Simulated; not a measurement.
# S6Ba2Ag2Er2, PBE: a self-consistent calculation at fixed positions

Program: an electronic-structure code (development build), plane waves with its own PAW datasets. The cell is a slab in vacuum. It was generated, and needn't be a real material.

## Input

Lengths are in Å, energies in eV and positions fractional. Keys for the starting density, mixing and convergence are left out.

```yaml
crystal:
  lattice:
    - [8.591915, 0.0, 0.0]
    - [1.745648, -8.637546, 0.0]
    - [0.0, 0.0, 16.997272]
  atoms:
    - { symbol: S, position: [0.510301, 0.947152, 0.113958] }
    - { symbol: S, position: [0.710686, 0.290722, 0.157125] }
    - { symbol: S, position: [0.304373, 0.610075, 0.061893] }
    - { symbol: S, position: [0.02167, 0.889636, 0.227773] }
    - { symbol: S, position: [0.881321, 0.640778, 0.066243] }
    - { symbol: S, position: [0.141455, 0.27951, 0.149537] }
    - { symbol: Ba, position: [0.438242, 0.252522, 0.024685] }
    - { symbol: Ba, position: [0.580751, 0.643013, 0.19513] }
    - { symbol: Ag, position: [0.787904, 0.980648, 0.11643] }
    - { symbol: Ag, position: [0.223934, 0.934441, 0.100608] }
    - { symbol: Er, position: [0.916331, 0.331573, 0.022529] }
    - { symbol: Er, position: [0.092778, 0.598454, 0.193042] }
kpoints:
  mp_grid: { grid: [2, 2, 1], shift: [0.5, 0.0, 0.0] }
magnetization:
  spin_polarized: false
scf:
  occupations: { method: fermi_dirac }
  lower_state_search: "off"
hamiltonian:
  pseudopotentials: { kind: paw }
  xc: pbe
basis:
  ecutwfc: 420
```

## Result

- Free energy: -56672.8722 eV per cell, -4722.7394 eV per atom (its zero depends on the PAW datasets)
- Energy extrapolated to zero smearing: -56672.1984 eV per cell
- Valence electrons: 138
- k-points at the start of the run: 2
- Spin: not polarised

Electrons near each atom are the smooth valence density's integral over a sphere (radii in Å: S 1.32, Ba 1.40, Ag 1.40, Er 1.40). The spheres may overlap, only waves up to 11 Å⁻¹ are summed, and the values aren't ionic charges.

| Atom | Electrons |
|---|---|
| S 1 | 5.31 |
| S 2 | 5.14 |
| S 3 | 5.14 |
| S 4 | 5.17 |
| S 5 | 5.18 |
| S 6 | 5.14 |
| Ba 7 | 7.33 |
| Ba 8 | 7.33 |
| Ag 9 | 17.88 |
| Ag 10 | 17.85 |
| Er 11 | 19.91 |
| Er 12 | 19.94 |

Long-wave Fourier components of the smooth valence density, as the integral over the cell of the density times exp(-iG·r), in electrons:

| h k l | d, Å | Re | Im |
|---|---|---|---|
| 0 0 1 | 16.997 | 93.6 | -81.6 |
| 0 1 0 | 8.637 | 1.70 | 4.19 |
| 0 0 2 | 8.499 | 12.4 | -88.1 |
| 1 0 0 | 8.422 | 31.2 | -1.20 |
| 0 1 1 | 7.700 | 21.8 | -11.2 |
| 0 1 -1 | 7.700 | -12.6 | -5.86 |
| 1 0 1 | 7.546 | 14.1 | -17.0 |
| 1 0 -1 | 7.546 | 23.1 | 21.7 |
| 1 1 0 | 6.733 | 2.46 | 3.34 |
| 1 1 1 | 6.260 | 13.3 | -8.88 |
| 1 1 -1 | 6.260 | -11.5 | -4.08 |
| 0 1 2 | 6.058 | 15.6 | -41.5 |
| 0 1 -2 | 6.058 | -5.67 | -13.5 |
| 1 0 2 | 5.982 | -3.50 | -7.89 |

This state isn't known to be the ground state. Spin polarisation was switched off, and a magnetic state may lie much lower.
